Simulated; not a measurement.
# LaS2Cs, a composed functional: a self-consistent calculation at fixed positions

Program: an electronic-structure code (development build), plane waves with its own PAW datasets. The cell is a known structure type with other elements put in, at an estimated volume. It was generated, and needn't be a real material.

## Input

Lengths are in Å, energies in eV and positions fractional. Keys for the starting density, mixing and convergence are left out.

```yaml
crystal:
  lattice:
    - [4.344468, 0.0, 0.0]
    - [-2.172234, 3.762425, 0.0]
    - [-2.172234, 1.254142, 7.729563]
  atoms:
    - { symbol: La, position: [0.5, 0.5, 0.5] }
    - { symbol: S, position: [0.2337, 0.7663, 0.7011] }
    - { symbol: S, position: [0.7663, 0.2337, 0.2989] }
    - { symbol: Cs, position: [0.0, 0.0, 0.0] }
kpoints:
  mp_grid: { grid: [5, 5, 3], shift: [0.0, 0.0, 0.0] }
magnetization:
  spin_polarized: false
scf:
  occupations: { method: gaussian, width: 0.0561 }
  lower_state_search: "off"
hamiltonian:
  pseudopotentials: { kind: paw }
  xc: { exchange: { rpbe: 0.18, slater: 0.82 }, correlation: vwn5 }
basis:
  ecutwfc: 420
```

## Result

- Free energy: -13435.9297 eV per cell, -3358.9824 eV per atom (its zero depends on the PAW datasets)
- Energy extrapolated to zero smearing: -13435.9297 eV per cell
- Valence electrons: 32
- k-points at the start of the run: 24
- Spin: not polarised

Electrons near each atom are the smooth valence density's integral over a sphere (radii in Å: La 1.40, S 1.32, Cs 1.40). The spheres may overlap, only waves up to 11 Å⁻¹ are summed, and the values aren't ionic charges.

| Atom | Electrons |
|---|---|
| La 1 | 8.13 |
| S 2 | 5.32 |
| S 3 | 5.32 |
| Cs 4 | 6.71 |

Long-wave Fourier components of the smooth valence density, as its integral over the cell times exp(-iG·r), in electrons:

| h k l | d, Å | Re | Im |
|---|---|---|---|
| 0 0 1 | 7.730 | -5.01 | 0.00 |
| 0 0 2 | 3.865 | 3.95 | 0.00 |
| 1 0 0 | 3.714 | -0.32 | 0.00 |
| 1 -1 -1 | 3.714 | -0.32 | 0.00 |
| 0 1 0 | 3.714 | -0.32 | 0.00 |
| 1 0 -1 | 3.579 | 2.38 | 0.00 |
| 1 -1 0 | 3.579 | 2.38 | 0.00 |
| 0 1 1 | 3.579 | 2.38 | 0.00 |
| 1 0 1 | 3.156 | 13.1 | 0.00 |
| 1 -1 -2 | 3.156 | 13.1 | 0.00 |
| 0 1 -1 | 3.156 | 13.1 | 0.00 |
| 1 0 -2 | 2.922 | 1.51 | 0.00 |
| 1 -1 1 | 2.922 | 1.51 | 0.00 |
| 0 1 2 | 2.922 | 1.51 | 0.00 |

This state isn't known to be the ground state.
